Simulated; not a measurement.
# Gd3Bi, r2SCAN +U: a self-consistent calculation at fixed positions

Program: an electronic-structure code (development build), plane waves with its own PAW datasets. The cell is a known structure type with other elements put in, at an estimated volume. It was generated, and needn't be a real material.

## Input

Lengths are in Å, energies in eV and positions fractional. Keys for the starting density, mixing and convergence are left out.

```yaml
crystal:
  lattice:
    - [0.0, 4.07652329, 4.07652329]
    - [4.07652329, 0.0, 4.07652329]
    - [4.07652329, 4.07652329, 0.0]
  atoms:
    - { symbol: Gd, position: [0.5, 0.5, 0.5] }
    - { symbol: Gd, position: [0.25, 0.25, 0.25] }
    - { symbol: Gd, position: [0.75, 0.75, 0.75] }
    - { symbol: Bi, position: [0.0, 0.0, 0.0] }
kpoints:
  mp_grid: { grid: [4, 4, 4], shift: [0.0, 0.0, 0.0] }
magnetization:
  spin_polarized: true
scf:
  occupations: { method: gaussian, width: 0.1079 }
hamiltonian:
  pseudopotentials: { kind: paw }
  xc: r2scan
  hubbard:
    projectors: all-electron-ortho-atomic
    sites: [{ species: Gd, l: f, u_eff: 3.85 }]
basis:
  ecutwfc: 500
```

## Result

- Free energy: -40451.0811 eV per cell, -10112.7703 eV per atom (its zero depends on the PAW datasets)
- Energy extrapolated to zero smearing: -40451.0717 eV per cell
- Valence electrons: 69
- k-points at the start of the run: 8
- Spin: collinear
- Total spin moment of the cell: about 26.9 μB

Electrons near each atom are the smooth valence density's integral over a sphere (radii in Å: Gd 1.40, Bi 1.40). The spheres may overlap, only waves up to 11 Å⁻¹ are summed, and the values aren't ionic charges. The spin moments are the program's own, from other spheres that don't overlap.

| Atom | Electrons | Spin moment, μB |
|---|---|---|
| Gd 1 | 15.77 | 8.39 |
| Gd 2 | 15.64 | 8.02 |
| Gd 3 | 15.64 | 8.02 |
| Bi 4 | 12.84 | -0.20 |

Long-wave Fourier components of the smooth valence density, as its integral over the cell times exp(-iG·r), in electrons:

| h k l | d, Å | Re | Im |
|---|---|---|---|
| 0 0 1 | 4.707 | -2.60 | 0.00 |
| 0 1 0 | 4.707 | -2.60 | 0.00 |
| 1 0 0 | 4.707 | -2.60 | 0.00 |
| 1 1 1 | 4.707 | -2.60 | 0.00 |
| 0 1 1 | 4.077 | -2.43 | 0.00 |
| 1 0 1 | 4.077 | -2.43 | 0.00 |
| 1 1 0 | 4.077 | -2.43 | 0.00 |
| 0 1 -1 | 2.882 | 37.5 | 0.00 |
| 1 0 -1 | 2.882 | 37.5 | 0.00 |
| 1 1 2 | 2.882 | 37.5 | 0.00 |
| 1 -1 0 | 2.882 | 37.5 | 0.00 |
| 1 2 1 | 2.882 | 37.5 | 0.00 |
| 2 1 1 | 2.882 | 37.5 | 0.00 |
| 0 1 2 | 2.458 | -2.41 | 0.00 |

This state isn't known to be the ground state.
